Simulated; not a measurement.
# La3Mg3Au3, a composed functional: a self-consistent calculation at fixed positions

Program: an electronic-structure code (development build), plane waves with its own PAW datasets. The cell is disordered. It was generated, and needn't be a real material.

## Input

Lengths are in Å, energies in eV and positions fractional. Keys for the starting density, mixing and convergence are left out.

```yaml
crystal:
  lattice:
    - [5.772758, 1.757209, -0.922247]
    - [-0.192966, 6.327053, 0.081342]
    - [0.736138, 0.177338, 6.210693]
  atoms:
    - { symbol: La, position: [0.54988, 0.506578, 0.034589] }
    - { symbol: La, position: [0.177689, 0.168822, 0.79198] }
    - { symbol: La, position: [0.672978, 0.824598, 0.61542] }
    - { symbol: Mg, position: [0.260002, 0.614745, 0.609909] }
    - { symbol: Mg, position: [0.952397, 0.034977, 0.305799] }
    - { symbol: Mg, position: [0.954626, 0.460537, 0.352779] }
    - { symbol: Au, position: [0.375681, 0.218121, 0.351758] }
    - { symbol: Au, position: [0.04465, 0.756927, 0.987226] }
    - { symbol: Au, position: [0.688236, 0.302185, 0.609117] }
kpoints:
  mp_grid: { grid: [3, 3, 3], shift: [0.0, 0.5, 0.5] }
magnetization:
  spin_polarized: false
scf:
  occupations: { method: gaussian, width: 0.09 }
  lower_state_search: "off"
hamiltonian:
  pseudopotentials: { kind: paw }
  xc: { exchange: { slater: 0.44, rpbe: 0.56 }, correlation: lda }
basis:
  ecutwfc: 420
```

## Result

- Free energy: -63667.9716 eV per cell, -7074.2191 eV per atom (its zero depends on the PAW datasets)
- Energy extrapolated to zero smearing: -63667.9569 eV per cell
- Valence electrons: 120
- k-points at the start of the run: 14
- Spin: not polarised

Electrons near each atom are the smooth valence density's integral over a sphere (radii in Å: La 1.40, Mg 1.40, Au 1.40). The spheres may overlap, only waves up to 11 Å⁻¹ are summed, and the values aren't ionic charges.

| Atom | Electrons |
|---|---|
| La 1 | 8.28 |
| La 2 | 8.25 |
| La 3 | 8.34 |
| Mg 4 | 9.08 |
| Mg 5 | 8.99 |
| Mg 6 | 9.20 |
| Au 7 | 17.98 |
| Au 8 | 17.89 |
| Au 9 | 18.04 |

Long-wave Fourier components of the smooth valence density, as its integral over the cell times exp(-iG·r), in electrons:

| h k l | d, Å | Re | Im |
|---|---|---|---|
| 0 0 1 | 6.247 | -17.7 | 0.53 |
| 0 1 0 | 6.111 | -8.48 | -13.3 |
| 1 0 0 | 5.894 | 6.48 | -2.24 |
| 1 1 0 | 4.926 | 10.3 | 18.5 |
| 0 1 1 | 4.475 | -7.53 | 23.0 |
| 1 0 -1 | 4.379 | 20.4 | -2.56 |
| 0 1 -1 | 4.269 | 10.9 | 30.8 |
| 1 0 1 | 4.201 | 9.49 | -14.0 |
| 1 1 1 | 3.874 | 9.14 | 15.2 |
| 1 1 -1 | 3.862 | 3.73 | -9.46 |
| 1 -1 0 | 3.782 | 2.15 | -21.8 |
| 1 -1 -1 | 3.318 | 15.0 | 0.45 |
| 1 -1 1 | 3.158 | 4.06 | -18.4 |
| 0 0 2 | 3.123 | 5.34 | 2.24 |

This state isn't known to be the ground state.
